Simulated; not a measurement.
# Ge4Al4Nd2, PBE: a self-consistent calculation at fixed positions

Program: an electronic-structure code (development build), plane waves with its own PAW datasets. The cell is strained, with displaced atoms. It was generated, and needn't be a real material.

## Input

Lengths are in Å, energies in eV and positions fractional. Keys for the starting density, mixing and convergence are left out.

```yaml
crystal:
  lattice:
    - [6.343422, 3.793309, 0.072906]
    - [-2.103017, 3.773465, 0.022944]
    - [0.039979, 0.065482, 6.930008]
  atoms:
    - { symbol: Ge, position: [0.172379, 0.478495, 0.266804] }
    - { symbol: Ge, position: [0.628874, 0.020034, 0.254482] }
    - { symbol: Ge, position: [0.330834, 0.992162, 0.741957] }
    - { symbol: Ge, position: [0.821556, 0.511731, 0.731001] }
    - { symbol: Al, position: [0.152913, 0.548657, 0.61301] }
    - { symbol: Al, position: [0.6425, 0.9761, 0.664561] }
    - { symbol: Al, position: [0.367183, 0.037187, 0.35642] }
    - { symbol: Al, position: [0.836006, 0.52192, 0.316993] }
    - { symbol: Nd, position: [0.004412, 0.936135, 0.997055] }
    - { symbol: Nd, position: [0.510808, 0.528682, 0.984789] }
kpoints:
  mp_grid: { grid: [3, 4, 3], shift: [0.5, 0.5, 0.0] }
magnetization:
  spin_polarized: false
scf:
  occupations: { method: fermi_dirac }
  lower_state_search: "off"
hamiltonian:
  pseudopotentials: { kind: paw }
  xc: pbe
basis:
  ecutwfc: 420
```

## Result

- Free energy: -33990.8552 eV per cell, -3399.0855 eV per atom (its zero depends on the PAW datasets)
- Energy extrapolated to zero smearing: -33990.2150 eV per cell
- Valence electrons: 96
- k-points at the start of the run: 18
- Spin: not polarised

Electrons near each atom are the smooth valence density's integral over a sphere (radii in Å: Ge 1.40, Al 1.40, Nd 1.40). The spheres may overlap, only waves up to 11 Å⁻¹ are summed, and the values aren't ionic charges.

| Atom | Electrons |
|---|---|
| Ge 1 | 13.20 |
| Ge 2 | 13.31 |
| Ge 3 | 13.21 |
| Ge 4 | 13.13 |
| Al 5 | 2.08 |
| Al 6 | 2.14 |
| Al 7 | 2.47 |
| Al 8 | 1.97 |
| Nd 9 | 11.53 |
| Nd 10 | 11.60 |

Long-wave Fourier components of the smooth valence density, as its integral over the cell times exp(-iG·r), in electrons:

| h k l | d, Å | Re | Im |
|---|---|---|---|
| 1 0 0 | 7.387 | -4.05 | -1.05 |
| 0 0 1 | 6.929 | 14.7 | 0.90 |
| 1 0 1 | 5.103 | -2.59 | 2.19 |
| 1 0 -1 | 5.005 | 1.60 | 0.03 |
| 0 1 0 | 4.318 | -0.55 | 4.30 |
| 1 1 0 | 3.778 | -9.87 | -0.31 |
| 2 0 0 | 3.693 | -3.75 | -3.75 |
| 0 1 1 | 3.681 | -3.67 | 4.31 |
| 1 -1 0 | 3.679 | -8.36 | -5.08 |
| 0 1 -1 | 3.648 | 5.78 | 4.81 |
| 0 0 2 | 3.464 | -27.2 | 0.91 |
| 1 1 1 | 3.343 | 49.9 | 4.57 |
| 1 1 -1 | 3.291 | -16.7 | -2.50 |
| 2 0 1 | 3.286 | -16.7 | -6.08 |

This state isn't known to be the ground state.
